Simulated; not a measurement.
# SCs3, a composed functional: a self-consistent calculation at fixed positions

Program: an electronic-structure code (development build), plane waves with its own PAW datasets. The system is an isolated atom, molecule or cluster in a periodic box.

## Input

Lengths are in Å, energies in eV and positions fractional. Keys for the starting density, mixing and convergence are left out.

```yaml
crystal:
  lattice:
    - [15.055631, 0.0, 0.0]
    - [0.0, 16.67425, 0.0]
    - [0.0, 0.0, 14.838521]
  atoms:
    - { symbol: S, position: [0.427608744, 0.50357951, 0.505074773] }
    - { symbol: Cs, position: [0.618570817, 0.505030446, 0.584162047] }
    - { symbol: Cs, position: [0.381429183, 0.34440273, 0.612989917] }
    - { symbol: Cs, position: [0.466423446, 0.65559727, 0.387010083] }
kpoints:
  mp_grid: { grid: [1, 1, 1], shift: [0, 0, 0] }
magnetization:
  spin_polarized: true
scf:
  occupations: { method: fermi_dirac }
hamiltonian:
  pseudopotentials: { kind: paw }
  xc: { exchange: pbe, correlation: pbe, exx: { coeff: 0.358 } }
basis:
  ecutwfc: 420
```

## Result

- Free energy: -17933.3981 eV per cell, -4483.3495 eV per atom (its zero depends on the PAW datasets)
- Valence electrons: 33
- k-points at the start of the run: 1
- Spin: collinear
- Total spin moment of the cell: about -1.0 μB

Electrons near each atom are the smooth valence density's integral over a sphere (radii in Å: S 1.32, Cs 1.40). The spheres may overlap, only waves up to 11 Å⁻¹ are summed, and the values aren't ionic charges. The spin moments are the program's own, from other spheres that don't overlap.

| Atom | Electrons | Spin moment, μB |
|---|---|---|
| S 1 | 5.23 | 0.01 |
| Cs 2 | 6.69 | -0.01 |
| Cs 3 | 6.68 | -0.01 |
| Cs 4 | 6.68 | -0.01 |

Long-wave Fourier components of the smooth valence density, as its integral over the cell times exp(-iG·r), in electrons:

| h k l | d, Å | Re | Im |
|---|---|---|---|
| 0 1 0 | 16.674 | -24.4 | 0.38 |
| 1 0 0 | 15.056 | -26.2 | -4.34 |
| 0 0 1 | 14.838 | -26.3 | 4.50 |
| 1 1 0 | 11.175 | 16.1 | -0.51 |
| 1 -1 0 | 11.175 | 22.4 | 3.12 |
| 0 1 1 | 11.085 | 28.4 | -4.66 |
| 0 1 -1 | 11.085 | 11.7 | 3.82 |
| 1 0 1 | 10.568 | 20.6 | 1.39 |
| 1 0 -1 | 10.568 | 21.2 | 5.32 |
| 1 1 1 | 8.926 | -19.2 | -0.93 |
| 1 1 -1 | 8.926 | -7.93 | 1.50 |
| 1 -1 1 | 8.926 | -10.0 | 3.37 |
| 1 -1 -1 | 8.926 | -26.3 | -8.48 |
| 0 2 0 | 8.337 | 8.02 | -0.72 |

This state isn't known to be the ground state.
